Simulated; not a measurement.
# Ba2PdS3, B3LYP: a self-consistent calculation at fixed positions

Program: an electronic-structure code (development build), plane waves with its own PAW datasets. The cell is a known structure type with other elements put in, at an estimated volume. It was generated, and needn't be a real material.

## Input

Lengths are in Å, energies in eV and positions fractional. Keys for the starting density, mixing and convergence are left out.

```yaml
crystal:
  lattice:
    - [0.0, 0.0, 4.21293]
    - [0.0, -4.480672, 0.0]
    - [7.322275, 2.240336, -2.106465]
  atoms:
    - { symbol: Ba, position: [0.3539, 0.3539, 0.7078] }
    - { symbol: Ba, position: [0.6461, 0.6461, 0.2922] }
    - { symbol: Pd, position: [0.0, 0.0, 0.0], spin: 1.0 }
    - { symbol: S, position: [0.0, 0.5, 0.0] }
    - { symbol: S, position: [0.1519, 0.1519, 0.3038] }
    - { symbol: S, position: [0.8481, 0.8481, 0.6962] }
kpoints:
  mp_grid: { grid: [3, 3, 2], shift: [0, 0, 0] }
magnetization:
  spin_polarized: true
scf:
  occupations: { method: fermi_dirac, width: 0.1346 }
hamiltonian:
  pseudopotentials: { kind: paw }
  xc: b3lyp
basis:
  ecutwfc: 420
```

## Result

The hybrid ran on the mesh above. Its free energy and density were then corrected to a 5×4×3 mesh, by adding the change that a BLYP run showed between the two meshes.

- Free energy: -21645.0926 eV per cell, -3607.5154 eV per atom (its zero depends on the PAW datasets)
- Valence electrons: 56
- k-points at the start of the run: 10
- Spin: collinear, with every site's spin moment under 0.01 μB

Electrons near each atom are the smooth valence density's integral over a sphere (radii in Å: Ba 1.40, Pd 1.40, S 1.32). The spheres may overlap, only waves up to 11 Å⁻¹ are summed, and the values aren't ionic charges.

| Atom | Electrons |
|---|---|
| Ba 1 | 7.45 |
| Ba 2 | 7.45 |
| Pd 3 | 17.81 |
| S 4 | 5.76 |
| S 5 | 5.61 |
| S 6 | 5.61 |

Long-wave Fourier components of the smooth valence density, as its integral over the cell times exp(-iG·r), in electrons:

| h k l | d, Å | Re | Im |
|---|---|---|---|
| 0 0 1 | 7.322 | 14.1 | 0.00 |
| 0 1 0 | 4.285 | 8.07 | 0.00 |
| 0 1 -1 | 4.285 | 8.07 | 0.00 |
| 1 0 0 | 4.049 | 16.0 | 0.00 |
| 1 0 -1 | 4.049 | 16.0 | 0.00 |
| 0 0 2 | 3.661 | 2.93 | 0.00 |
| 0 1 1 | 3.301 | 10.7 | 0.00 |
| 0 1 -2 | 3.301 | 10.7 | 0.00 |
| 1 0 1 | 3.189 | 16.4 | 0.00 |
| 1 0 -2 | 3.189 | 16.4 | 0.00 |
| 1 1 -1 | 3.069 | 21.8 | 0.00 |
| 1 -1 0 | 3.069 | 21.8 | 0.00 |
| 1 1 0 | 2.831 | 5.36 | 0.00 |
| 1 1 -2 | 2.831 | 5.36 | 0.00 |

This state isn't known to be the ground state.
